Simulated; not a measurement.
# Cs2Ag2Bi2, a composed functional: a self-consistent calculation at fixed positions

Program: an electronic-structure code (development build), plane waves with its own PAW datasets. The cell is a known structure type with other elements put in, then strained and with its atoms displaced. It was generated, and needn't be a real material.

## Input

Lengths are in Å, energies in eV and positions fractional. Keys for the starting density, mixing and convergence are left out.

```yaml
crystal:
  lattice:
    - [5.111741, 0.002917, -0.005393]
    - [-2.553344, 4.449337, -0.005053]
    - [-0.009957, -0.016521, 9.548756]
  atoms:
    - { symbol: Cs, position: [0.002382, 0.997674, 0.003769] }
    - { symbol: Cs, position: [0.987446, 0.997487, 0.503922] }
    - { symbol: Ag, position: [0.329161, 0.665104, 0.25558] }
    - { symbol: Ag, position: [0.655694, 0.317939, 0.746345] }
    - { symbol: Bi, position: [0.335692, 0.665068, 0.746299] }
    - { symbol: Bi, position: [0.670069, 0.340344, 0.249244] }
kpoints:
  mp_grid: { grid: [3, 3, 1], shift: [0, 0, 0] }
magnetization:
  spin_polarized: false
scf:
  occupations: { method: fermi_dirac }
hamiltonian:
  pseudopotentials: { kind: paw }
  xc: { exchange: pbesol, correlation: pbesol, exx: { coeff: 0.234 } }
basis:
  ecutwfc: 420
```

## Result

The hybrid ran on the mesh above. Its free energy and density were then corrected to a 4×4×2 mesh, by adding the change that a PBEsol run showed between the two meshes.

- Free energy: -50874.4147 eV per cell, -8479.0691 eV per atom (its zero depends on the PAW datasets)
- Valence electrons: 86
- k-points at the start of the run: 5
- Spin: not polarised

Electrons near each atom are the smooth valence density's integral over a sphere (radii in Å: Cs 1.40, Ag 1.40, Bi 1.40). The spheres may overlap, only waves up to 11 Å⁻¹ are summed, and the values aren't ionic charges.

| Atom | Electrons |
|---|---|
| Cs 1 | 6.70 |
| Cs 2 | 6.70 |
| Ag 3 | 17.99 |
| Ag 4 | 17.99 |
| Bi 5 | 12.84 |
| Bi 6 | 12.84 |

Long-wave Fourier components of the smooth valence density, as its integral over the cell times exp(-iG·r), in electrons:

| h k l | d, Å | Re | Im |
|---|---|---|---|
| 0 0 1 | 9.549 | -1.32 | 0.01 |
| 0 0 2 | 4.774 | -43.6 | -0.79 |
| 0 1 0 | 4.451 | -15.4 | -0.41 |
| 1 0 0 | 4.435 | -16.6 | -0.24 |
| 1 -1 0 | 4.431 | -16.2 | 0.28 |
| 0 1 -1 | 4.039 | -8.55 | -2.11 |
| 0 1 1 | 4.029 | 9.56 | 1.33 |
| 1 0 -1 | 4.028 | 8.40 | 1.52 |
| 1 -1 -1 | 4.019 | -7.06 | -0.71 |
| 1 -1 1 | 4.019 | 8.15 | -0.96 |
| 1 0 1 | 4.017 | -7.30 | -1.55 |
| 0 1 -2 | 3.261 | 29.4 | 0.94 |
| 1 0 -2 | 3.255 | 28.2 | 0.90 |
| 0 1 2 | 3.250 | 27.1 | 0.33 |

This state isn't known to be the ground state.
